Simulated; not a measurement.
# S8Sn, a composed functional: a self-consistent calculation at fixed positions

Program: an electronic-structure code (development build), plane waves with its own PAW datasets. The system is an isolated atom, molecule or cluster in a periodic box.

## Input

Lengths are in Å, energies in eV and positions fractional. Keys for the starting density, mixing and convergence are left out.

```yaml
crystal:
  lattice:
    - [13.193489, 0.0, 0.0]
    - [0.0, 13.193489, 0.0]
    - [0.0, 0.0, 13.193489]
  atoms:
    - { symbol: S, position: [0.384317177, 0.385121849, 0.385915662] }
    - { symbol: S, position: [0.438458054, 0.322224834, 0.621002819] }
    - { symbol: S, position: [0.3217994, 0.620581894, 0.43886322] }
    - { symbol: S, position: [0.380664946, 0.562376685, 0.678609761] }
    - { symbol: S, position: [0.619335054, 0.437623315, 0.321390239] }
    - { symbol: S, position: [0.6782006, 0.379418106, 0.56113678] }
    - { symbol: S, position: [0.561541946, 0.677775166, 0.378997181] }
    - { symbol: Sn, position: [0.5, 0.5, 0.5] }
    - { symbol: S, position: [0.615682823, 0.614878151, 0.614084338] }
kpoints:
  mp_grid: { grid: [1, 1, 1], shift: [0.0, 0.0, 0.0] }
magnetization:
  spin_polarized: false
scf:
  occupations: { method: cold, width: 0.0538 }
  lower_state_search: "off"
hamiltonian:
  pseudopotentials: { kind: paw }
  xc: { exchange: rpw86, correlation: pbe }
basis:
  ecutwfc: 420
```

## Result

- Free energy: -13389.6541 eV per cell, -1487.7393 eV per atom (its zero depends on the PAW datasets)
- Energy extrapolated to zero smearing: -13389.6492 eV per cell
- Valence electrons: 62
- k-points at the start of the run: 1
- Spin: not polarised

Electrons near each atom are the smooth valence density's integral over a sphere (radii in Å: S 1.32, Sn 1.40). The spheres may overlap, only waves up to 11 Å⁻¹ are summed, and the values aren't ionic charges.

| Atom | Electrons |
|---|---|
| S 1 | 4.83 |
| S 2 | 4.76 |
| S 3 | 4.76 |
| S 4 | 4.76 |
| S 5 | 4.76 |
| S 6 | 4.76 |
| S 7 | 4.76 |
| Sn 8 | 11.91 |
| S 9 | 4.83 |

Long-wave Fourier components of the smooth valence density, as its integral over the cell times exp(-iG·r), in electrons:

| h k l | d, Å | Re | Im |
|---|---|---|---|
| 0 0 1 | 13.194 | -45.9 | 0.00 |
| 0 1 0 | 13.194 | -45.9 | 0.00 |
| 1 0 0 | 13.194 | -46.0 | 0.00 |
| 0 1 1 | 9.329 | 35.4 | 0.00 |
| 0 1 -1 | 9.329 | 33.2 | 0.00 |
| 1 0 1 | 9.329 | 35.4 | 0.00 |
| 1 0 -1 | 9.329 | 33.2 | 0.00 |
| 1 1 0 | 9.329 | 35.5 | 0.00 |
| 1 -1 0 | 9.329 | 33.2 | 0.00 |
| 1 1 1 | 7.617 | -29.5 | 0.00 |
| 1 1 -1 | 7.617 | -24.9 | 0.00 |
| 1 -1 1 | 7.617 | -24.9 | 0.00 |
| 1 -1 -1 | 7.617 | -24.9 | 0.00 |
| 0 0 2 | 6.597 | 14.9 | 0.00 |

This state isn't known to be the ground state.
